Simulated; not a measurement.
# Ni3Ga, HSE06: a self-consistent calculation at fixed positions

Program: an electronic-structure code (development build), plane waves with its own PAW datasets. The cell is a known structure type with other elements put in, then strained and with its atoms displaced. It was generated, and needn't be a real material.

## Input

Lengths are in Å, energies in eV and positions fractional. Keys for the starting density, mixing and convergence are left out.

```yaml
crystal:
  lattice:
    - [3.67729, 0.064813, -0.061227]
    - [0.064813, 3.705797, -0.020151]
    - [-0.061227, -0.020151, 3.672974]
  atoms:
    - { symbol: Ni, position: [0.011776, 0.521449, 0.488759] }
    - { symbol: Ni, position: [0.56641, 0.984021, 0.473809] }
    - { symbol: Ni, position: [0.509423, 0.450661, 0.026698] }
    - { symbol: Ga, position: [0.979622, 0.019562, 0.987702] }
kpoints:
  mp_grid: { grid: [3, 3, 3], shift: [0, 0, 0] }
magnetization:
  spin_polarized: false
scf:
  occupations: { method: fermi_dirac }
hamiltonian:
  pseudopotentials: { kind: paw }
  xc: hse06
basis:
  ecutwfc: 420
```

## Result

The hybrid ran on the mesh above. Its free energy and density were then corrected to a 5×5×5 mesh, by adding the change that a PBE run showed between the two meshes.

- Free energy: -21296.6032 eV per cell, -5324.1508 eV per atom (its zero depends on the PAW datasets)
- Valence electrons: 67
- k-points at the start of the run: 14
- Spin: not polarised

Electrons near each atom are the smooth valence density's integral over a sphere (radii in Å: Ni 1.38, Ga 1.40). The spheres may overlap, only waves up to 11 Å⁻¹ are summed, and the values aren't ionic charges.

| Atom | Electrons |
|---|---|
| Ni 1 | 17.81 |
| Ni 2 | 17.84 |
| Ni 3 | 17.81 |
| Ga 4 | 12.28 |

Long-wave Fourier components of the smooth valence density, as its integral over the cell times exp(-iG·r), in electrons:

| h k l | d, Å | Re | Im |
|---|---|---|---|
| 0 1 0 | 3.704 | -4.19 | -2.31 |
| 1 0 0 | 3.674 | -3.71 | 7.14 |
| 0 0 1 | 3.671 | -4.88 | -5.21 |
| 1 1 0 | 2.655 | -3.85 | 9.92 |
| 1 0 -1 | 2.641 | -6.29 | -6.15 |
| 0 1 -1 | 2.621 | -3.33 | -9.33 |
| 0 1 1 | 2.595 | -3.79 | -6.32 |
| 1 -1 0 | 2.564 | -3.74 | 2.98 |
| 1 0 1 | 2.555 | -4.55 | 1.41 |
| 1 1 -1 | 2.184 | 38.5 | -4.28 |
| 1 1 1 | 2.120 | 40.0 | -1.68 |
| 1 -1 -1 | 2.118 | 37.5 | -8.01 |
| 1 -1 1 | 2.087 | 37.1 | -5.60 |
| 0 2 0 | 1.852 | 33.5 | 3.47 |

This state isn't known to be the ground state.
